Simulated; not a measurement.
# SnF2N2H4, PBE: a self-consistent calculation at fixed positions

Program: an electronic-structure code (development build), plane waves with its own PAW datasets. The cell is strained, with displaced atoms. It was generated, and needn't be a real material.

## Input

Lengths are in Å, energies in eV and positions fractional. Keys for the starting density, mixing and convergence are left out.

```yaml
crystal:
  lattice:
    - [0.000774, 3.260984, 0.001828]
    - [5.379428, -1.629219, 0.001946]
    - [1.371059, -0.002405, -4.903916]
  atoms:
    - { symbol: Sn, position: [0.006598, 0.0078, 0.000813] }
    - { symbol: F, position: [0.871189, 0.76274, 0.750957] }
    - { symbol: F, position: [0.124253, 0.249482, 0.236152] }
    - { symbol: "N", position: [0.609851, 0.20618, 0.776499] }
    - { symbol: "N", position: [0.382738, 0.783566, 0.233865] }
    - { symbol: H, position: [0.611276, 0.218889, 0.559797] }
    - { symbol: H, position: [0.382776, 0.782696, 0.437725] }
    - { symbol: H, position: [0.71623, 0.403246, 0.772111] }
    - { symbol: H, position: [0.299387, 0.597196, 0.22549] }
kpoints:
  mp_grid: { grid: [6, 4, 4], shift: [0.0, 0.5, 0.0] }
magnetization:
  spin_polarized: false
scf:
  occupations: { method: fermi_dirac }
  lower_state_search: "off"
hamiltonian:
  pseudopotentials: { kind: paw }
  xc: pbe
basis:
  ecutwfc: 420
```

## Result

- Free energy: -8475.3956 eV per cell, -941.7106 eV per atom (its zero depends on the PAW datasets)
- Energy extrapolated to zero smearing: -8475.3956 eV per cell
- Valence electrons: 42
- k-points at the start of the run: 48
- Spin: not polarised

Electrons near each atom are the smooth valence density's integral over a sphere (radii in Å: Sn 1.40, F 0.96, N 1.02, H 0.66). The spheres may overlap, only waves up to 11 Å⁻¹ are summed, and the values aren't ionic charges.

| Atom | Electrons |
|---|---|
| Sn 1 | 12.67 |
| F 2 | 6.70 |
| F 3 | 6.72 |
| N 4 | 5.30 |
| N 5 | 5.33 |
| H 6 | 0.82 |
| H 7 | 0.91 |
| H 8 | 0.88 |
| H 9 | 0.95 |

Long-wave Fourier components of the smooth valence density, as its integral over the cell times exp(-iG·r), in electrons:

| h k l | d, Å | Re | Im |
|---|---|---|---|
| 0 1 0 | 5.182 | 12.8 | -0.44 |
| 0 0 1 | 4.905 | 11.5 | -0.08 |
| 0 1 1 | 4.164 | 6.81 | -0.57 |
| 0 1 -1 | 3.163 | 11.4 | -1.69 |
| 1 0 0 | 3.111 | 9.61 | -0.35 |
| 1 -1 0 | 3.110 | 9.50 | 0.56 |
| 1 -1 -1 | 2.729 | -4.04 | -0.04 |
| 1 0 1 | 2.727 | -5.04 | -0.63 |
| 0 2 1 | 2.597 | 8.11 | -0.62 |
| 0 2 0 | 2.591 | -8.92 | -0.26 |
| 1 0 -1 | 2.538 | 19.3 | -0.29 |
| 1 -1 1 | 2.534 | 18.3 | 0.55 |
| 0 1 2 | 2.490 | 6.07 | -0.48 |
| 0 0 2 | 2.452 | -8.63 | -0.49 |

This state isn't known to be the ground state.
